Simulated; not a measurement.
# Ge2Co2La, PBE with spin-orbit coupling: a self-consistent calculation at fixed positions

Program: an electronic-structure code (development build), plane waves with its own PAW datasets. The cell is a known structure type with other elements put in, at an estimated volume. It was generated, and needn't be a real material.

## Input

Lengths are in Å, energies in eV and positions fractional. Keys for the starting density, mixing and convergence are left out.

```yaml
crystal:
  lattice:
    - [2.10857817, 3.65216301, 0.0]
    - [-2.10857817, 3.65216301, 0.0]
    - [0.0, 0.0, 6.88268857]
  atoms:
    - { symbol: Ge, position: [0.3333, 0.3334, 0.27192] }
    - { symbol: Ge, position: [0.6667, 0.6666, 0.72808] }
    - { symbol: Co, position: [0.3333, 0.3334, 0.6387], spin: 3, spin_axis: [0.0, 0.0, 1.0] }
    - { symbol: Co, position: [0.6667, 0.6666, 0.3613], spin: -3, spin_axis: [0.0, 0.0, 1.0] }
    - { symbol: La, position: [0.0, 0.0, 0.0] }
kpoints:
  mp_grid: { grid: [5, 5, 3], shift: [0.0, 0.0, 0.0] }
magnetization:
  noncollinear: true
  spin_orbit: true
scf:
  occupations: { method: fermi_dirac }
hamiltonian:
  pseudopotentials: { kind: paw_fr }
  xc: pbe
basis:
  ecutwfc: 420
```

## Result

- Free energy: -25099.2588 eV per cell, -5019.8518 eV per atom (its zero depends on the PAW datasets)
- Energy extrapolated to zero smearing: -25099.1544 eV per cell
- Valence electrons: 73
- k-points at the start of the run: 40
- Spin: spinor wavefunctions
- Total spin moment of the cell: about (0.0, 0.0, 0.0) μB

Electrons near each atom are the smooth valence density's integral over a sphere (radii in Å: Ge 1.40, Co 1.39, La 1.40). The spheres may overlap, only waves up to 11 Å⁻¹ are summed, and the values aren't ionic charges. The spin moments are the program's own, under a smooth weight round each atom that overlaps its neighbours', so an atom can show some of a neighbour's spin and they needn't add up to the total.

| Atom | Electrons | Spin moment (x, y, z), μB |
|---|---|---|
| Ge 1 | 13.07 | 0.00, 0.00, 0.02 |
| Ge 2 | 13.07 | 0.00, 0.00, -0.02 |
| Co 3 | 16.44 | 0.00, 0.00, 1.02 |
| Co 4 | 16.44 | 0.00, 0.00, -1.02 |
| La 5 | 8.19 | 0.00, 0.00, 0.00 |

Long-wave Fourier components of the smooth valence density, as the integral over the cell of the density times exp(-iG·r), in electrons:

| h k l | d, Å | Re | Im |
|---|---|---|---|
| 0 0 1 | 6.883 | -15.3 | 0.00 |
| 0 1 0 | 3.652 | -19.1 | 0.00 |
| 1 0 0 | 3.652 | -19.1 | 0.00 |
| 1 1 0 | 3.652 | -19.1 | 0.00 |
| 0 0 2 | 3.441 | -19.7 | 0.00 |
| 0 1 1 | 3.226 | 14.2 | 0.00 |
| 0 1 -1 | 3.226 | 14.1 | 0.00 |
| 1 0 1 | 3.226 | 14.2 | 0.00 |
| 1 0 -1 | 3.226 | 14.1 | 0.00 |
| 1 1 1 | 3.226 | 14.1 | 0.00 |
| 1 1 -1 | 3.226 | 14.2 | 0.00 |
| 0 1 2 | 2.505 | -2.12 | 0.00 |
| 0 1 -2 | 2.505 | 28.3 | 0.00 |
| 1 0 2 | 2.505 | -2.13 | 0.00 |

This state isn't known to be the ground state.
